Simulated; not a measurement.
# Fe2TiGa, a composed functional: a self-consistent calculation at fixed positions

Program: an electronic-structure code (development build), plane waves with its own PAW datasets. The cell is a crystal's, with a point defect. It was generated, and needn't be a real material.

## Input

Lengths are in Å, energies in eV and positions fractional. Keys for the starting density, mixing and convergence are left out.

```yaml
crystal:
  lattice:
    - [-0.045096, 2.973974, 3.021634]
    - [3.011563, -0.021637, 2.998175]
    - [2.980755, 2.919708, 0.009171]
  atoms:
    - { symbol: Fe, position: [0.016835, 0.011948, 0.967189] }
    - { symbol: Ti, position: [0.526394, 0.46962, 0.488505] }
    - { symbol: Fe, position: [0.260461, 0.255506, 0.248724] }
    - { symbol: Ga, position: [0.743892, 0.785131, 0.730353] }
kpoints:
  mp_grid: { grid: [5, 5, 5], shift: [0.5, 0.5, 0.5] }
magnetization:
  spin_polarized: false
scf:
  occupations: { method: fermi_dirac }
  lower_state_search: "off"
hamiltonian:
  pseudopotentials: { kind: paw }
  xc: { exchange: r2scan, correlation: pbe }
basis:
  ecutwfc: 500
```

## Result

- Free energy: -15262.8439 eV per cell, -3815.7110 eV per atom (its zero depends on the PAW datasets)
- Energy extrapolated to zero smearing: -15262.7067 eV per cell
- Valence electrons: 57
- k-points at the start of the run: 63
- Spin: not polarised

Electrons near each atom are the smooth valence density's integral over a sphere (radii in Å: Fe 1.40, Ti 1.40, Ga 1.40). The spheres may overlap, only waves up to 11 Å⁻¹ are summed, and the values aren't ionic charges.

| Atom | Electrons |
|---|---|
| Fe 1 | 15.85 |
| Ti 2 | 11.12 |
| Fe 3 | 15.83 |
| Ga 4 | 12.48 |

Long-wave Fourier components of the smooth valence density, as the integral over the cell of the density times exp(-iG·r), in electrons:

| h k l | d, Å | Re | Im |
|---|---|---|---|
| 1 0 0 | 3.504 | 3.13 | -2.51 |
| 0 1 0 | 3.468 | 6.12 | -5.31 |
| 1 1 1 | 3.434 | 4.89 | 2.03 |
| 0 0 1 | 3.420 | 2.93 | -0.68 |
| 0 1 1 | 3.018 | -2.12 | 4.65 |
| 1 1 0 | 3.005 | -1.80 | 0.94 |
| 1 0 1 | 2.957 | -1.79 | -0.34 |
| 1 -1 0 | 2.139 | 29.7 | -0.49 |
| 1 0 -1 | 2.134 | 29.6 | -5.22 |
| 1 2 1 | 2.125 | 29.5 | -2.11 |
| 2 1 1 | 2.119 | 29.8 | -2.59 |
| 0 1 -1 | 2.096 | 28.9 | -4.63 |
| 1 1 2 | 2.086 | 29.2 | 2.57 |
| 1 -1 -1 | 1.833 | 4.69 | 1.19 |

This state isn't known to be the ground state. Spin polarisation was switched off, and a magnetic state may lie much lower.
